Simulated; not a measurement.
# IrCe2In8, a composed functional: a self-consistent calculation at fixed positions

Program: an electronic-structure code (development build), plane waves with its own PAW datasets. The cell is disordered. It was generated, and needn't be a real material.

## Input

Lengths are in Å, energies in eV and positions fractional. Keys for the starting density, mixing and convergence are left out.

```yaml
crystal:
  lattice:
    - [6.720793, -1.624753, -1.594765]
    - [-1.365826, 6.495755, 0.717821]
    - [0.058511, 0.257637, 6.524687]
  atoms:
    - { symbol: Ir, position: [0.653571, 0.999005, 0.852716] }
    - { symbol: Ce, position: [0.957552, 0.915865, 0.618693] }
    - { symbol: Ce, position: [0.321177, 0.145732, 0.069191] }
    - { symbol: In, position: [0.302621, 0.817951, 0.471538] }
    - { symbol: In, position: [0.64336, 0.469492, 0.413623] }
    - { symbol: In, position: [0.532388, 0.559792, 0.763558] }
    - { symbol: In, position: [0.34942, 0.683196, 0.073742] }
    - { symbol: In, position: [0.887267, 0.457848, 0.879195] }
    - { symbol: In, position: [0.223536, 0.382691, 0.410961] }
    - { symbol: In, position: [0.865229, 0.763751, 0.110796] }
    - { symbol: In, position: [0.786611, 0.200915, 0.267567] }
kpoints:
  mp_grid: { grid: [3, 3, 3], shift: [0.5, 0.5, 0.0] }
magnetization:
  spin_polarized: false
scf:
  occupations: { method: cold, width: 0.0101 }
  lower_state_search: standard
hamiltonian:
  pseudopotentials: { kind: paw }
  xc: { exchange: r2scan, correlation: pbesol }
basis:
  ecutwfc: 500
```

## Result

- Free energy: -70126.9488 eV per cell, -6375.1772 eV per atom (its zero depends on the PAW datasets)
- Energy extrapolated to zero smearing: -70126.9487 eV per cell
- Valence electrons: 145
- k-points at the start of the run: 14
- Spin: not polarised

Electrons near each atom are the smooth valence density's integral over a sphere (radii in Å: Ir 1.40, Ce 1.40, In 1.40). The spheres may overlap, only waves up to 11 Å⁻¹ are summed, and the values aren't ionic charges.

| Atom | Electrons |
|---|---|
| Ir 1 | 15.87 |
| Ce 2 | 9.39 |
| Ce 3 | 9.38 |
| In 4 | 11.51 |
| In 5 | 11.68 |
| In 6 | 11.73 |
| In 7 | 11.56 |
| In 8 | 11.60 |
| In 9 | 11.73 |
| In 10 | 11.62 |
| In 11 | 11.58 |

Long-wave Fourier components of the smooth valence density, as its integral over the cell times exp(-iG·r), in electrons:

| h k l | d, Å | Re | Im |
|---|---|---|---|
| 0 0 1 | 6.354 | 6.95 | -3.87 |
| 1 0 0 | 6.263 | -11.4 | 13.3 |
| 0 1 0 | 5.985 | -7.43 | 9.77 |
| 1 -1 0 | 5.697 | -0.81 | 6.00 |
| 1 0 -1 | 4.932 | 10.3 | 17.8 |
| 1 -1 -1 | 4.781 | -4.43 | -0.21 |
| 0 1 1 | 4.473 | -2.03 | 9.16 |
| 0 1 -1 | 4.250 | 15.3 | 2.00 |
| 1 0 1 | 4.103 | -12.1 | 6.67 |
| 1 -1 1 | 3.851 | -11.7 | 5.77 |
| 1 1 0 | 3.627 | 11.4 | -0.18 |
| 2 -1 0 | 3.436 | 8.07 | -10.6 |
| 2 -1 -1 | 3.362 | -22.9 | -5.03 |
| 1 -2 0 | 3.297 | -13.0 | 2.83 |

This state isn't known to be the ground state.
